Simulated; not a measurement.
# NiO2Ag2, PBE0: a self-consistent calculation at fixed positions

Program: an electronic-structure code (development build), plane waves with its own PAW datasets. The cell matches entry 1509682 of the Crystallography Open Database, at 0.997 times its volume per atom.

## Input

Lengths are in Å, energies in eV and positions fractional. Keys for the starting density, mixing and convergence are left out.

```yaml
crystal:
  lattice:
    - [2.52177589, 1.45593498, 0.0]
    - [2.52177589, -1.45593498, 0.0]
    - [1.68119058, 0.0, -8.02220225]
  atoms:
    - { symbol: Ni, position: [0.0, 0.0, 0.0], spin: 2.0 }
    - { symbol: O, position: [0.3894, 0.3894, 0.8733], spin: 0.0 }
    - { symbol: O, position: [0.6106, 0.6106, 0.1267], spin: 0.0 }
    - { symbol: Ag, position: [0.7911, 0.7911, 0.64113], spin: 0.0 }
    - { symbol: Ag, position: [0.2089, 0.2089, 0.35887], spin: 0.0 }
kpoints:
  mp_grid: { grid: [7, 7, 3], shift: [0, 0, 0] }
magnetization:
  spin_polarized: true
scf:
  occupations: { method: methfessel_paxton, width: 0.0227 }
hamiltonian:
  pseudopotentials: { kind: paw }
  xc: pbe0
basis:
  ecutwfc: 420
```

## Result

- Free energy: -22156.2767 eV per cell, -4431.2553 eV per atom (its zero depends on the PAW datasets)
- Energy extrapolated to zero smearing: -22156.2767 eV per cell
- Valence electrons: 68
- k-points at the start of the run: 44
- Spin: collinear
- Total spin moment of the cell: about 1.1 μB

Electrons near each atom are the smooth valence density's integral over a sphere (radii in Å: Ni 1.38, O 0.95, Ag 1.40). The spheres may overlap, only waves up to 11 Å⁻¹ are summed, and the values aren't ionic charges. The spin moments are the program's own, from other spheres that don't overlap.

| Atom | Electrons | Spin moment, μB |
|---|---|---|
| Ni 1 | 18.31 | 1.07 |
| O 2 | 5.68 | -0.02 |
| O 3 | 5.68 | -0.02 |
| Ag 4 | 18.07 | 0.00 |
| Ag 5 | 18.07 | 0.00 |

Long-wave Fourier components of the smooth valence density, as the integral over the cell of the density times exp(-iG·r), in electrons:

| h k l | d, Å | Re | Im |
|---|---|---|---|
| 0 0 1 | 8.022 | 2.70 | 0.00 |
| 0 0 2 | 4.011 | 8.91 | 0.00 |
| 0 0 3 | 2.674 | 27.0 | 0.00 |
| 1 1 1 | 2.508 | 11.4 | 0.00 |
| 0 1 0 | 2.508 | 11.8 | 0.00 |
| 1 0 0 | 2.508 | 11.8 | 0.00 |
| 1 1 0 | 2.468 | -5.20 | 0.00 |
| 0 1 1 | 2.468 | -8.04 | 0.00 |
| 1 0 1 | 2.468 | -8.04 | 0.00 |
| 1 1 2 | 2.326 | 17.8 | 0.00 |
| 0 1 -1 | 2.326 | 16.3 | 0.00 |
| 1 0 -1 | 2.326 | 16.3 | 0.00 |
| 1 1 -1 | 2.234 | 35.1 | 0.00 |
| 0 1 2 | 2.234 | 33.3 | 0.00 |

This state isn't known to be the ground state.
